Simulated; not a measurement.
# RuS, a composed functional: a self-consistent calculation at fixed positions

Program: an electronic-structure code (development build), plane waves with its own PAW datasets. The cell is a known structure type with other elements put in, at an estimated volume. It was generated, and needn't be a real material.

## Input

Lengths are in Å, energies in eV and positions fractional. Keys for the starting density, mixing and convergence are left out.

```yaml
crystal:
  lattice:
    - [0.0, 2.577191, 2.577191]
    - [2.577191, 0.0, 2.577191]
    - [2.577191, 2.577191, 0.0]
  atoms:
    - { symbol: Ru, position: [0.0, 0.0, 0.0] }
    - { symbol: S, position: [0.5, 0.5, 0.5] }
kpoints:
  mp_grid: { grid: [6, 6, 6], shift: [0.0, 0.0, 0.0] }
magnetization:
  spin_polarized: false
scf:
  occupations: { method: cold, width: 0.0324 }
  lower_state_search: "off"
hamiltonian:
  pseudopotentials: { kind: paw }
  xc: { exchange: rpbe, correlation: vwn5 }
basis:
  ecutwfc: 420
```

## Result

- Free energy: -6857.0214 eV per cell, -3428.5107 eV per atom (its zero depends on the PAW datasets)
- Energy extrapolated to zero smearing: -6857.0216 eV per cell
- Valence electrons: 22
- k-points at the start of the run: 16
- Spin: not polarised

Electrons near each atom are the smooth valence density's integral over a sphere (radii in Å: Ru 1.40, S 1.32). The spheres may overlap, only waves up to 11 Å⁻¹ are summed, and the values aren't ionic charges.

| Atom | Electrons |
|---|---|
| Ru 1 | 14.92 |
| S 2 | 5.43 |

Long-wave Fourier components of the smooth valence density, as its integral over the cell times exp(-iG·r), in electrons:

| h k l | d, Å | Re | Im |
|---|---|---|---|
| 0 0 1 | 2.976 | 7.05 | 0.00 |
| 0 1 0 | 2.976 | 7.05 | 0.00 |
| 1 0 0 | 2.976 | 7.05 | 0.00 |
| 1 1 1 | 2.976 | 7.05 | 0.00 |
| 0 1 1 | 2.577 | 10.2 | 0.00 |
| 1 0 1 | 2.577 | 10.2 | 0.00 |
| 1 1 0 | 2.577 | 10.2 | 0.00 |
| 0 1 -1 | 1.822 | 5.45 | 0.00 |
| 1 0 -1 | 1.822 | 5.45 | 0.00 |
| 1 1 2 | 1.822 | 5.45 | 0.00 |
| 1 2 1 | 1.822 | 5.45 | 0.00 |
| 1 -1 0 | 1.822 | 5.45 | 0.00 |
| 2 1 1 | 1.822 | 5.45 | 0.00 |
| 0 1 2 | 1.554 | 3.39 | 0.00 |

This state isn't known to be the ground state.
